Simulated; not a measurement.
# Eu2Pb2P2, r2SCAN0: a self-consistent calculation at fixed positions

Program: an electronic-structure code (development build), plane waves with its own PAW datasets. The cell is a known structure type with other elements put in, at an estimated volume. It was generated, and needn't be a real material.

## Input

Lengths are in Å, energies in eV and positions fractional. Keys for the starting density, mixing and convergence are left out.

```yaml
crystal:
  lattice:
    - [4.370793, 0.0, 0.0]
    - [0.0, 4.370793, 0.0]
    - [0.0, 0.0, 8.933686]
  atoms:
    - { symbol: Eu, position: [0.25, 0.25, 0.6713] }
    - { symbol: Eu, position: [0.75, 0.75, 0.3287] }
    - { symbol: Pb, position: [0.25, 0.25, 0.052] }
    - { symbol: Pb, position: [0.75, 0.75, 0.948] }
    - { symbol: P, position: [0.25, 0.25, 0.3365] }
    - { symbol: P, position: [0.75, 0.75, 0.6635] }
kpoints:
  mp_grid: { grid: [3, 3, 1], shift: [0, 0, 0] }
magnetization:
  spin_polarized: false
scf:
  occupations: { method: fermi_dirac }
hamiltonian:
  pseudopotentials: { kind: paw }
  xc: r2scan0
basis:
  ecutwfc: 500
```

## Result

The hybrid ran on the mesh above. Its free energy and density were then corrected to a 4×4×2 mesh, by adding the change that an r2SCAN run showed between the two meshes.

- Free energy: -42898.9555 eV per cell, -7149.8259 eV per atom (its zero depends on the PAW datasets)
- Valence electrons: 72
- Spin: not polarised

Electrons near each atom are the smooth valence density's integral over a sphere (radii in Å: Eu 1.40, Pb 1.40, P 1.39). The spheres may overlap, only waves up to 11 Å⁻¹ are summed, and the values aren't ionic charges.

| Atom | Electrons |
|---|---|
| Eu 1 | 14.45 |
| Eu 2 | 14.45 |
| Pb 3 | 12.12 |
| Pb 4 | 12.12 |
| P 5 | 4.50 |
| P 6 | 4.50 |

Long-wave Fourier components of the smooth valence density, as its integral over the cell times exp(-iG·r), in electrons:

| h k l | d, Å | Re | Im |
|---|---|---|---|
| 0 0 1 | 8.934 | 4.94 | 0.00 |
| 0 0 2 | 4.467 | -0.20 | 0.00 |
| 0 1 1 | 3.926 | 9.39 | 0.01 |
| 0 1 -1 | 3.926 | -9.39 | -0.01 |
| 1 0 1 | 3.926 | 9.39 | 0.00 |
| 1 0 -1 | 3.926 | -9.39 | 0.00 |
| 0 1 2 | 3.124 | -22.3 | 0.01 |
| 0 1 -2 | 3.124 | 22.3 | -0.01 |
| 1 0 2 | 3.124 | -22.3 | 0.00 |
| 1 0 -2 | 3.124 | 22.3 | 0.00 |
| 1 1 0 | 3.091 | -38.5 | -0.01 |
| 1 -1 0 | 3.091 | 38.5 | -0.01 |
| 0 0 3 | 2.978 | 30.9 | 0.00 |
| 1 1 1 | 2.921 | -3.34 | 0.00 |

This state isn't known to be the ground state.
